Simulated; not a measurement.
# InTlLi2O4, a composed functional: a self-consistent calculation at fixed positions

Program: an electronic-structure code (development build), plane waves with its own PAW datasets. The cell is a crystal's, with a point defect. It was generated, and needn't be a real material.

## Input

Lengths are in Å, energies in eV and positions fractional. Keys for the starting density, mixing and convergence are left out.

```yaml
crystal:
  lattice:
    - [0.004176, 4.514112, 0.024562]
    - [4.519748, 0.004176, 0.004479]
    - [2.25718, 2.232922, -4.830284]
  atoms:
    - { symbol: In, position: [0.00175, 0.008023, 0.99801] }
    - { symbol: Tl, position: [0.742019, 0.245273, 0.507561] }
    - { symbol: Li, position: [0.495885, 0.500798, 0.999388] }
    - { symbol: Li, position: [0.246765, 0.754903, 0.510522] }
    - { symbol: O, position: [0.259093, 0.248881, 0.499055] }
    - { symbol: O, position: [0.984704, 0.503011, 0.00608] }
    - { symbol: O, position: [0.503583, 0.995836, 0.999256] }
    - { symbol: O, position: [0.757467, 0.760518, 0.499013] }
kpoints:
  mp_grid: { grid: [5, 5, 4], shift: [0.0, 0.5, 0.0] }
magnetization:
  spin_polarized: false
scf:
  occupations: { method: fermi_dirac }
  lower_state_search: "off"
hamiltonian:
  pseudopotentials: { kind: paw }
  xc: { exchange: r2scan, correlation: pbesol }
basis:
  ecutwfc: 500
```

## Result

- Free energy: -19786.5599 eV per cell, -2473.3200 eV per atom (its zero depends on the PAW datasets)
- Energy extrapolated to zero smearing: -19786.5593 eV per cell
- Valence electrons: 56
- k-points at the start of the run: 51
- Spin: not polarised

Electrons near each atom are the smooth valence density's integral over a sphere (radii in Å: In 1.40, Tl 1.40, Li 1.40, O 0.95). The spheres may overlap, only waves up to 11 Å⁻¹ are summed, and the values aren't ionic charges.

| Atom | Electrons |
|---|---|
| In 1 | 11.27 |
| Tl 2 | 11.24 |
| Li 3 | 2.76 |
| Li 4 | 2.76 |
| O 5 | 5.63 |
| O 6 | 5.63 |
| O 7 | 5.64 |
| O 8 | 5.63 |

Long-wave Fourier components of the smooth valence density, as its integral over the cell times exp(-iG·r), in electrons:

| h k l | d, Å | Re | Im |
|---|---|---|---|
| 0 0 1 | 4.845 | 0.29 | 0.50 |
| 1 0 0 | 4.109 | 6.60 | 7.19 |
| 0 1 0 | 4.099 | 7.76 | -6.92 |
| 0 1 1 | 4.093 | 6.61 | 6.83 |
| 1 0 1 | 4.075 | 7.20 | -6.32 |
| 1 1 1 | 3.197 | 0.50 | -1.37 |
| 1 -1 0 | 3.191 | 0.55 | -0.41 |
| 1 1 0 | 2.679 | -0.33 | 0.42 |
| 1 -1 -1 | 2.673 | -0.31 | 0.68 |
| 1 1 2 | 2.657 | -0.34 | -0.03 |
| 1 -1 1 | 2.657 | -0.33 | 0.22 |
| 1 0 -1 | 2.640 | 5.37 | -3.74 |
| 0 1 -1 | 2.630 | 4.19 | 3.79 |
| 0 1 2 | 2.625 | 5.09 | -3.84 |

This state isn't known to be the ground state.
